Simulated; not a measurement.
# LuCa2, r2SCAN: a self-consistent calculation at fixed positions

Program: an electronic-structure code (development build), plane waves with its own PAW datasets. The cell is a known structure type with other elements put in, at an estimated volume. It was generated, and needn't be a real material.

## Input

Lengths are in Å, energies in eV and positions fractional. Keys for the starting density, mixing and convergence are left out.

```yaml
crystal:
  lattice:
    - [2.447074, 4.238454, 0.0]
    - [-2.447074, 4.238454, 0.0]
    - [0.0, 0.0, 7.035403]
  atoms:
    - { symbol: Lu, position: [0.0, 0.0, 0.0] }
    - { symbol: Ca, position: [0.3333, 0.3334, 0.5] }
    - { symbol: Ca, position: [0.6666, 0.6667, 0.5] }
kpoints:
  mp_grid: { grid: [4, 4, 3], shift: [0.0, 0.0, 0.0] }
magnetization:
  spin_polarized: false
scf:
  occupations: { method: fermi_dirac }
  lower_state_search: "off"
hamiltonian:
  pseudopotentials: { kind: paw }
  xc: r2scan
basis:
  ecutwfc: 500
```

## Result

- Free energy: -18382.3064 eV per cell, -6127.4355 eV per atom (its zero depends on the PAW datasets)
- Energy extrapolated to zero smearing: -18382.2177 eV per cell
- Valence electrons: 45
- k-points at the start of the run: 14
- Spin: not polarised

Electrons near each atom are the smooth valence density's integral over a sphere (radii in Å: Lu 1.40, Ca 1.40). The spheres may overlap, only waves up to 11 Å⁻¹ are summed, and the values aren't ionic charges.

| Atom | Electrons |
|---|---|
| Lu 1 | 22.42 |
| Ca 2 | 8.47 |
| Ca 3 | 8.47 |

Long-wave Fourier components of the smooth valence density, as its integral over the cell times exp(-iG·r), in electrons:

| h k l | d, Å | Re | Im |
|---|---|---|---|
| 0 0 1 | 7.035 | 5.54 | 0.00 |
| 0 1 0 | 4.239 | 13.0 | 0.00 |
| 1 0 0 | 4.239 | 13.0 | 0.00 |
| 1 1 0 | 4.239 | 13.0 | 0.00 |
| 0 1 1 | 3.631 | 24.9 | 0.00 |
| 0 1 -1 | 3.631 | 24.9 | 0.00 |
| 1 0 1 | 3.631 | 24.9 | 0.00 |
| 1 0 -1 | 3.631 | 24.9 | 0.00 |
| 1 1 1 | 3.631 | 24.9 | 0.00 |
| 1 1 -1 | 3.631 | 24.9 | 0.00 |
| 0 0 2 | 3.518 | 30.8 | 0.00 |
| 0 1 2 | 2.707 | 11.0 | 0.00 |
| 0 1 -2 | 2.707 | 11.0 | 0.00 |
| 1 0 2 | 2.707 | 11.0 | 0.00 |

This state isn't known to be the ground state.
